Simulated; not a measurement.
# Be2Cl4, PBEsol: a self-consistent calculation at fixed positions

Program: an electronic-structure code (development build), plane waves with its own PAW datasets. The cell is a known structure type with other elements put in, then strained and with its atoms displaced. It was generated, and needn't be a real material.

## Input

Lengths are in Å, energies in eV and positions fractional. Keys for the starting density, mixing and convergence are left out.

```yaml
crystal:
  lattice:
    - [5.754519, 0.064239, -0.013086]
    - [0.071229, 6.4089, 0.045341]
    - [-0.00764, 0.023875, 3.352072]
  atoms:
    - { symbol: Be, position: [0.019781, 0.013338, 0.960338] }
    - { symbol: Be, position: [0.537307, 0.505266, 0.465137] }
    - { symbol: Cl, position: [0.261288, 0.344069, 0.974602] }
    - { symbol: Cl, position: [0.76204, 0.60632, 0.033153] }
    - { symbol: Cl, position: [0.742072, 0.186855, 0.469129] }
    - { symbol: Cl, position: [0.216109, 0.858444, 0.551403] }
kpoints:
  mp_grid: { grid: [3, 3, 5], shift: [0.0, 0.0, 0.0] }
magnetization:
  spin_polarized: false
scf:
  occupations: { method: fermi_dirac }
  lower_state_search: "off"
hamiltonian:
  pseudopotentials: { kind: paw }
  xc: pbesol
basis:
  ecutwfc: 420
```

## Result

- Free energy: -4429.1592 eV per cell, -738.1932 eV per atom (its zero depends on the PAW datasets)
- Energy extrapolated to zero smearing: -4429.1592 eV per cell
- Valence electrons: 32
- k-points at the start of the run: 23
- Spin: not polarised

Electrons near each atom are the smooth valence density's integral over a sphere (radii in Å: Be 1.31, Cl 1.28). The spheres may overlap, only waves up to 11 Å⁻¹ are summed, and the values aren't ionic charges.

| Atom | Electrons |
|---|---|
| Be 1 | 1.42 |
| Be 2 | 1.53 |
| Cl 3 | 6.15 |
| Cl 4 | 6.21 |
| Cl 5 | 6.17 |
| Cl 6 | 6.21 |

Long-wave Fourier components of the smooth valence density, as its integral over the cell times exp(-iG·r), in electrons:

| h k l | d, Å | Re | Im |
|---|---|---|---|
| 0 1 0 | 6.407 | -1.99 | -2.34 |
| 1 0 0 | 5.753 | 0.96 | 0.26 |
| 1 1 0 | 4.329 | 3.16 | -1.08 |
| 1 -1 0 | 4.234 | 0.86 | -4.06 |
| 0 0 1 | 3.352 | 0.14 | 0.34 |
| 0 2 0 | 3.204 | -3.05 | 0.78 |
| 0 1 1 | 2.987 | -7.92 | 0.79 |
| 0 1 -1 | 2.953 | -6.69 | -1.08 |
| 1 0 -1 | 2.902 | -3.02 | -0.74 |
| 1 0 1 | 2.890 | 2.92 | -0.01 |
| 2 0 0 | 2.877 | -12.2 | -1.19 |
| 1 2 0 | 2.826 | 11.4 | 0.67 |
| 1 -2 0 | 2.773 | -11.0 | -0.01 |
| 1 1 1 | 2.658 | -9.15 | 0.08 |

This state isn't known to be the ground state.
